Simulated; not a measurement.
# Sb4Th2, PBE: a self-consistent calculation at fixed positions

Program: an electronic-structure code (development build), plane waves with its own PAW datasets. The cell is strained, with displaced atoms. It was generated, and needn't be a real material.

## Input

Lengths are in Å, energies in eV and positions fractional. Keys for the starting density, mixing and convergence are left out.

```yaml
crystal:
  lattice:
    - [4.375848, -0.005183, -0.001228]
    - [-0.005183, 4.378842, -0.004113]
    - [-0.002588, -0.008666, 9.219648]
  atoms:
    - { symbol: Sb, position: [0.005288, 0.02919, 0.956886] }
    - { symbol: Sb, position: [0.473316, 0.581383, 0.995819] }
    - { symbol: Th, position: [0.877121, 0.43072, 0.260789] }
    - { symbol: Th, position: [0.481481, 0.98473, 0.718112] }
    - { symbol: Sb, position: [0.010493, 0.511651, 0.616968] }
    - { symbol: Sb, position: [0.438626, 0.995592, 0.390884] }
kpoints:
  mp_grid: { grid: [4, 4, 2], shift: [0.0, 0.5, 0.5] }
magnetization:
  spin_polarized: false
scf:
  occupations: { method: fermi_dirac }
  lower_state_search: "off"
hamiltonian:
  pseudopotentials: { kind: paw }
  xc: pbe
basis:
  ecutwfc: 420
```

## Result

- Free energy: -52408.5428 eV per cell, -8734.7571 eV per atom (its zero depends on the PAW datasets)
- Energy extrapolated to zero smearing: -52408.4991 eV per cell
- Valence electrons: 84
- k-points at the start of the run: 16
- Spin: not polarised

Electrons near each atom are the smooth valence density's integral over a sphere (radii in Å: Sb 1.40, Th 1.40). The spheres may overlap, only waves up to 11 Å⁻¹ are summed, and the values aren't ionic charges.

| Atom | Electrons |
|---|---|
| Sb 1 | 13.20 |
| Sb 2 | 13.20 |
| Th 3 | 8.50 |
| Th 4 | 8.62 |
| Sb 5 | 13.22 |
| Sb 6 | 13.27 |

Long-wave Fourier components of the smooth valence density, as its integral over the cell times exp(-iG·r), in electrons:

| h k l | d, Å | Re | Im |
|---|---|---|---|
| 0 0 1 | 9.220 | 3.39 | 4.49 |
| 0 0 2 | 4.610 | 11.5 | 4.64 |
| 0 1 0 | 4.379 | 1.96 | 2.45 |
| 1 0 0 | 4.376 | -0.97 | -3.44 |
| 0 1 -1 | 3.958 | 2.68 | 2.97 |
| 1 0 -1 | 3.954 | -2.48 | -4.82 |
| 0 1 1 | 3.953 | -3.44 | 2.25 |
| 1 0 1 | 3.952 | 3.27 | 7.63 |
| 0 1 -2 | 3.178 | -0.94 | -16.0 |
| 1 0 -2 | 3.175 | -3.51 | 6.46 |
| 1 0 2 | 3.173 | 1.41 | -16.4 |
| 0 1 2 | 3.172 | 1.95 | 25.1 |
| 1 -1 0 | 3.099 | -9.34 | 2.42 |
| 1 1 0 | 3.092 | -5.18 | -12.1 |

This state isn't known to be the ground state.
